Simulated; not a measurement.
# Mg2Br4, PBE: a self-consistent calculation at fixed positions

Program: an electronic-structure code (development build), plane waves with its own PAW datasets. The cell is strained, with displaced atoms. It was generated, and needn't be a real material.

## Input

Lengths are in Å, energies in eV and positions fractional. Keys for the starting density, mixing and convergence are left out.

```yaml
crystal:
  lattice:
    - [5.698691, 3.305775, 0.048681]
    - [-1.860912, 3.238828, 0.015144]
    - [0.027551, 0.044638, 6.26843]
  atoms:
    - { symbol: Mg, position: [0.965556, 0.002658, 0.015006] }
    - { symbol: Mg, position: [0.472797, 0.500921, 0.952754] }
    - { symbol: Br, position: [0.179376, 0.477025, 0.251585] }
    - { symbol: Br, position: [0.6387, 0.018176, 0.237023] }
    - { symbol: Br, position: [0.334209, 0.044591, 0.812726] }
    - { symbol: Br, position: [0.869703, 0.450074, 0.761263] }
kpoints:
  mp_grid: { grid: [3, 5, 3], shift: [0.5, 0.0, 0.5] }
magnetization:
  spin_polarized: false
scf:
  occupations: { method: fermi_dirac }
  lower_state_search: "off"
hamiltonian:
  pseudopotentials: { kind: paw }
  xc: pbe
basis:
  ecutwfc: 420
```

## Result

- Free energy: -14987.6297 eV per cell, -2497.9383 eV per atom (its zero depends on the PAW datasets)
- Energy extrapolated to zero smearing: -14987.6297 eV per cell
- Valence electrons: 48
- k-points at the start of the run: 23
- Spin: not polarised

Electrons near each atom are the smooth valence density's integral over a sphere (radii in Å: Mg 1.40, Br 1.40). The spheres may overlap, only waves up to 11 Å⁻¹ are summed, and the values aren't ionic charges.

| Atom | Electrons |
|---|---|
| Mg 1 | 9.05 |
| Mg 2 | 9.37 |
| Br 3 | 6.14 |
| Br 4 | 6.15 |
| Br 5 | 6.35 |
| Br 6 | 6.17 |

Long-wave Fourier components of the smooth valence density, as its integral over the cell times exp(-iG·r), in electrons:

| h k l | d, Å | Re | Im |
|---|---|---|---|
| 1 0 0 | 6.588 | -0.27 | -1.18 |
| 0 0 1 | 6.268 | 20.3 | 1.16 |
| 1 0 1 | 4.575 | -0.54 | -1.63 |
| 1 0 -1 | 4.508 | -0.95 | 0.49 |
| 0 1 0 | 3.735 | 0.08 | -3.51 |
| 2 0 0 | 3.294 | 8.92 | 5.97 |
| 1 1 0 | 3.255 | 6.81 | 2.90 |
| 1 -1 0 | 3.244 | 7.12 | 3.59 |
| 0 1 1 | 3.220 | 2.56 | -3.58 |
| 0 1 -1 | 3.197 | 0.53 | 2.34 |
| 0 0 2 | 3.134 | 1.69 | 4.88 |
| 2 0 1 | 2.933 | 1.72 | 8.31 |
| 1 1 1 | 2.906 | 20.8 | 3.13 |
| 2 0 -1 | 2.898 | 22.0 | 3.99 |

This state isn't known to be the ground state.
